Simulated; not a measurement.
# Sr4Pd4Al2, r2SCAN: a self-consistent calculation at fixed positions

Program: an electronic-structure code (development build), plane waves with its own PAW datasets. The cell is disordered. It was generated, and needn't be a real material.

## Input

Lengths are in Å, energies in eV and positions fractional. Keys for the starting density, mixing and convergence are left out.

```yaml
crystal:
  lattice:
    - [5.61424, 0.024235, -0.09879]
    - [0.349867, 7.008437, 1.247045]
    - [1.03628, 0.636188, 6.397317]
  atoms:
    - { symbol: Sr, position: [0.088628, 0.24924, 0.739389] }
    - { symbol: Sr, position: [0.594811, 0.58779, 0.590739] }
    - { symbol: Sr, position: [0.785854, 0.248474, 0.341245] }
    - { symbol: Sr, position: [0.317064, 0.420875, 0.093633] }
    - { symbol: Pd, position: [0.396795, 0.847315, 0.910891] }
    - { symbol: Pd, position: [0.117653, 0.670081, 0.419193] }
    - { symbol: Pd, position: [0.940692, 0.709329, 0.844146] }
    - { symbol: Pd, position: [0.363229, 0.985874, 0.495872] }
    - { symbol: Al, position: [0.694033, 0.035927, 0.040197] }
    - { symbol: Al, position: [0.155444, 0.019443, 0.16757] }
kpoints:
  mp_grid: { grid: [3, 3, 3], shift: [0.5, 0.0, 0.5] }
magnetization:
  spin_polarized: false
scf:
  occupations: { method: fermi_dirac }
  lower_state_search: "off"
hamiltonian:
  pseudopotentials: { kind: paw }
  xc: r2scan
basis:
  ecutwfc: 500
```

## Result

- Free energy: -43244.0816 eV per cell, -4324.4082 eV per atom (its zero depends on the PAW datasets)
- Energy extrapolated to zero smearing: -43243.9770 eV per cell
- Valence electrons: 118
- k-points at the start of the run: 14
- Spin: not polarised

Electrons near each atom are the smooth valence density's integral over a sphere (radii in Å: Sr 1.40, Pd 1.40, Al 1.40). The spheres may overlap, only waves up to 11 Å⁻¹ are summed, and the values aren't ionic charges.

| Atom | Electrons |
|---|---|
| Sr 1 | 8.18 |
| Sr 2 | 8.12 |
| Sr 3 | 8.19 |
| Sr 4 | 8.17 |
| Pd 5 | 17.32 |
| Pd 6 | 17.26 |
| Pd 7 | 17.09 |
| Pd 8 | 17.32 |
| Al 9 | 1.96 |
| Al 10 | 2.27 |

Long-wave Fourier components of the smooth valence density, as its integral over the cell times exp(-iG·r), in electrons:

| h k l | d, Å | Re | Im |
|---|---|---|---|
| 0 1 0 | 6.850 | 4.06 | 28.6 |
| 0 0 1 | 6.203 | -9.37 | 12.5 |
| 1 0 0 | 5.558 | 2.78 | -25.5 |
| 0 1 1 | 5.383 | -17.0 | 6.52 |
| 1 0 1 | 4.445 | -3.13 | 7.13 |
| 1 1 0 | 4.341 | -7.74 | -6.64 |
| 1 -1 0 | 4.292 | -27.4 | -14.0 |
| 1 1 1 | 4.134 | 10.3 | -9.91 |
| 0 1 -1 | 4.080 | 12.6 | 0.47 |
| 1 0 -1 | 3.889 | 1.00 | 2.49 |
| 1 -1 -1 | 3.645 | 7.69 | 2.97 |
| 0 2 0 | 3.425 | -13.7 | -4.31 |
| 1 -1 1 | 3.424 | 16.3 | 19.1 |
| 0 2 1 | 3.417 | -13.8 | 10.6 |

This state isn't known to be the ground state.
